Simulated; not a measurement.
# Ti2Si4, PBE: a self-consistent calculation at fixed positions

Program: an electronic-structure code (development build), plane waves with its own PAW datasets. The cell is a slab in vacuum. It was generated, and needn't be a real material.

## Input

Lengths are in Å, energies in eV and positions fractional. Keys for the starting density, mixing and convergence are left out.

```yaml
crystal:
  lattice:
    - [4.67727, 0.0, 0.0]
    - [-2.308842, -4.06812, 0.0]
    - [0.0, 0.0, 15.544146]
  atoms:
    - { symbol: Ti, position: [0.140715, 0.12101, 0.088893] }
    - { symbol: Ti, position: [0.029633, 0.539425, 0.20883] }
    - { symbol: Si, position: [0.823585, 0.428123, 0.073299] }
    - { symbol: Si, position: [0.477299, 0.896744, 0.061521] }
    - { symbol: Si, position: [0.491077, 0.332277, 0.207801] }
    - { symbol: Si, position: [0.70605, 0.927513, 0.210804] }
kpoints:
  mp_grid: { grid: [5, 5, 1], shift: [0.0, 0.0, 0.0] }
magnetization:
  spin_polarized: false
scf:
  occupations: { method: fermi_dirac }
  lower_state_search: "off"
hamiltonian:
  pseudopotentials: { kind: paw }
  xc: pbe
basis:
  ecutwfc: 420
```

## Result

- Free energy: -7539.2989 eV per cell, -1256.5498 eV per atom (its zero depends on the PAW datasets)
- Energy extrapolated to zero smearing: -7539.2169 eV per cell
- Valence electrons: 40
- k-points at the start of the run: 13
- Spin: not polarised

Electrons near each atom are the smooth valence density's integral over a sphere (radii in Å: Ti 1.40, Si 1.40). The spheres may overlap, only waves up to 11 Å⁻¹ are summed, and the values aren't ionic charges.

| Atom | Electrons |
|---|---|
| Ti 1 | 11.25 |
| Ti 2 | 11.34 |
| Si 3 | 3.74 |
| Si 4 | 3.55 |
| Si 5 | 3.77 |
| Si 6 | 3.49 |

Long-wave Fourier components of the smooth valence density, as its integral over the cell times exp(-iG·r), in electrons:

| h k l | d, Å | Re | Im |
|---|---|---|---|
| 0 0 1 | 15.544 | 21.9 | -28.1 |
| 0 0 2 | 7.772 | -6.15 | -23.6 |
| 0 0 3 | 5.181 | -10.4 | -4.10 |
| 0 1 0 | 4.068 | -1.61 | -4.56 |
| 1 0 0 | 4.068 | 10.7 | -5.05 |
| 1 -1 0 | 4.042 | -1.98 | -1.65 |
| 0 1 1 | 3.936 | 1.22 | -0.18 |
| 0 1 -1 | 3.936 | 5.17 | -8.75 |
| 1 0 1 | 3.935 | 2.64 | -13.0 |
| 1 0 -1 | 3.935 | 8.08 | 4.15 |
| 1 -1 1 | 3.912 | 1.47 | 2.56 |
| 1 -1 -1 | 3.912 | 3.50 | -5.04 |
| 0 0 4 | 3.886 | 0.22 | 0.41 |
| 0 1 2 | 3.604 | 4.63 | -4.71 |

This state isn't known to be the ground state.
